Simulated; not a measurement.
# Sn4Ni5Y4, PBE: a self-consistent calculation at fixed positions

Program: an electronic-structure code (development build), plane waves with its own PAW datasets. The system is an isolated atom, molecule or cluster in a periodic box.

## Input

Lengths are in Å, energies in eV and positions fractional. Keys for the starting density, mixing and convergence are left out.

```yaml
crystal:
  lattice:
    - [16.21065, 0.0, 0.0]
    - [0.0, 16.21065, 0.0]
    - [0.0, 0.0, 16.21065]
  atoms:
    - { symbol: Sn, position: [0.5, 0.362983982, 0.421755591] }
    - { symbol: Ni, position: [0.362983982, 0.362983982, 0.5], spin: 2 }
    - { symbol: Ni, position: [0.637016018, 0.362983982, 0.5], spin: 2 }
    - { symbol: Sn, position: [0.362983982, 0.5, 0.578244409] }
    - { symbol: Sn, position: [0.5, 0.637016018, 0.421755591] }
    - { symbol: Ni, position: [0.362983982, 0.637016018, 0.5], spin: 2 }
    - { symbol: Ni, position: [0.5, 0.5, 0.5], spin: 2 }
    - { symbol: "Y", position: [0.362983982, 0.5, 0.343511183] }
    - { symbol: Sn, position: [0.637016018, 0.5, 0.578244409] }
    - { symbol: "Y", position: [0.5, 0.362983982, 0.656488817] }
    - { symbol: Ni, position: [0.637016018, 0.637016018, 0.5], spin: 2 }
    - { symbol: "Y", position: [0.637016018, 0.5, 0.343511183] }
    - { symbol: "Y", position: [0.5, 0.637016018, 0.656488817] }
kpoints:
  mp_grid: { grid: [1, 1, 1], shift: [0.0, 0.0, 0.0] }
magnetization:
  spin_polarized: true
scf:
  occupations: { method: fermi_dirac }
hamiltonian:
  pseudopotentials: { kind: paw }
  xc: pbe
basis:
  ecutwfc: 420
```

## Result

- Free energy: -68675.1687 eV per cell, -5282.7053 eV per atom (its zero depends on the PAW datasets)
- Energy extrapolated to zero smearing: -68674.7746 eV per cell
- Valence electrons: 190
- k-points at the start of the run: 1
- Spin: collinear
- Total spin moment of the cell: about 4.5 μB

Electrons near each atom are the smooth valence density's integral over a sphere (radii in Å: Sn 1.40, Ni 1.38, Y 1.40). The spheres may overlap, only waves up to 11 Å⁻¹ are summed, and the values aren't ionic charges. The spin moments are the program's own, from other spheres that don't overlap.

| Atom | Electrons | Spin moment, μB |
|---|---|---|
| Sn 1 | 12.29 | 0.02 |
| Ni 2 | 17.25 | 0.21 |
| Ni 3 | 17.25 | 0.21 |
| Sn 4 | 12.29 | 0.02 |
| Sn 5 | 12.29 | 0.02 |
| Ni 6 | 17.25 | 0.21 |
| Ni 7 | 17.65 | 0.05 |
| Y 8 | 8.65 | 0.27 |
| Sn 9 | 12.29 | 0.02 |
| Y 10 | 8.65 | 0.27 |
| Ni 11 | 17.25 | 0.21 |
| Y 12 | 8.65 | 0.27 |
| Y 13 | 8.65 | 0.27 |

Long-wave Fourier components of the smooth valence density, as its integral over the cell times exp(-iG·r), in electrons:

| h k l | d, Å | Re | Im |
|---|---|---|---|
| 0 0 1 | 16.211 | -161 | 0.00 |
| 0 1 0 | 16.211 | -144 | 0.00 |
| 1 0 0 | 16.211 | -144 | 0.00 |
| 0 1 1 | 11.463 | 122 | 1.21 |
| 0 1 -1 | 11.463 | 122 | -1.21 |
| 1 0 1 | 11.463 | 122 | -1.21 |
| 1 0 -1 | 11.463 | 122 | 1.21 |
| 1 1 0 | 11.463 | 109 | 0.00 |
| 1 -1 0 | 11.463 | 109 | 0.00 |
| 1 1 1 | 9.359 | -91.6 | 0.00 |
| 1 1 -1 | 9.359 | -91.6 | 0.00 |
| 1 -1 1 | 9.359 | -91.6 | 0.00 |
| 1 -1 -1 | 9.359 | -91.6 | 0.00 |
| 0 0 2 | 8.105 | 101 | 0.00 |

This state isn't known to be the ground state.
